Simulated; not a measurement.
# CrCl3K, PBE0: a self-consistent calculation at fixed positions

Program: an electronic-structure code (development build), plane waves with its own PAW datasets. The cell is a known structure type with other elements put in, at an estimated volume. It was generated, and needn't be a real material.

## Input

Lengths are in Å, energies in eV and positions fractional. Keys for the starting density, mixing and convergence are left out.

```yaml
crystal:
  lattice:
    - [4.78120573, 0.0, 0.0]
    - [0.0, 4.78120573, 0.0]
    - [0.0, 0.0, 4.78120573]
  atoms:
    - { symbol: Cr, position: [0.5, 0.5, 0.5], spin: 3.0 }
    - { symbol: Cl, position: [0.5, 0.5, 0.0], spin: 0.0 }
    - { symbol: Cl, position: [0.0, 0.5, 0.5], spin: 0.0 }
    - { symbol: Cl, position: [0.5, 0.0, 0.5], spin: 0.0 }
    - { symbol: K, position: [0.0, 0.0, 0.0], spin: 0.0 }
kpoints:
  mp_grid: { grid: [4, 4, 4], shift: [0, 0, 0] }
magnetization:
  spin_polarized: true
scf:
  occupations: { method: fermi_dirac }
hamiltonian:
  pseudopotentials: { kind: paw }
  xc: pbe0
basis:
  ecutwfc: 420
```

## Result

- Free energy: -8164.5025 eV per cell, -1632.9005 eV per atom (its zero depends on the PAW datasets)
- Energy extrapolated to zero smearing: -8164.4864 eV per cell
- Valence electrons: 44
- k-points at the start of the run: 10
- Spin: collinear
- Total spin moment of the cell: about 4.0 μB

Electrons near each atom are the smooth valence density's integral over a sphere (radii in Å: Cr 1.40, Cl 1.28, K 1.40). The spheres may overlap, only waves up to 11 Å⁻¹ are summed, and the values aren't ionic charges. The spin moments are the program's own, from other spheres that don't overlap.

| Atom | Electrons | Spin moment, μB |
|---|---|---|
| Cr 1 | 13.30 | 3.48 |
| Cl 2 | 6.34 | 0.00 |
| Cl 3 | 6.34 | 0.00 |
| Cl 4 | 6.34 | 0.00 |
| K 5 | 7.80 | 0.00 |

Long-wave Fourier components of the smooth valence density, as its integral over the cell times exp(-iG·r), in electrons:

| h k l | d, Å | Re | Im |
|---|---|---|---|
| 0 0 1 | 4.781 | -10.2 | 0.00 |
| 0 1 0 | 4.781 | -10.2 | 0.00 |
| 1 0 0 | 4.781 | -10.2 | 0.00 |
| 0 1 1 | 3.381 | 11.4 | 0.00 |
| 0 1 -1 | 3.381 | 11.4 | 0.00 |
| 1 0 1 | 3.381 | 11.4 | 0.00 |
| 1 0 -1 | 3.381 | 11.4 | 0.00 |
| 1 1 0 | 3.381 | 11.4 | 0.00 |
| 1 -1 0 | 3.381 | 11.4 | 0.00 |
| 1 1 1 | 2.760 | 5.09 | 0.00 |
| 1 1 -1 | 2.760 | 5.09 | 0.00 |
| 1 -1 1 | 2.760 | 5.09 | 0.00 |
| 1 -1 -1 | 2.760 | 5.09 | 0.00 |
| 0 0 2 | 2.391 | 18.9 | 0.00 |

A later search on this cell and these settings reached a state 16 meV per atom lower, so the state above isn't the ground state.
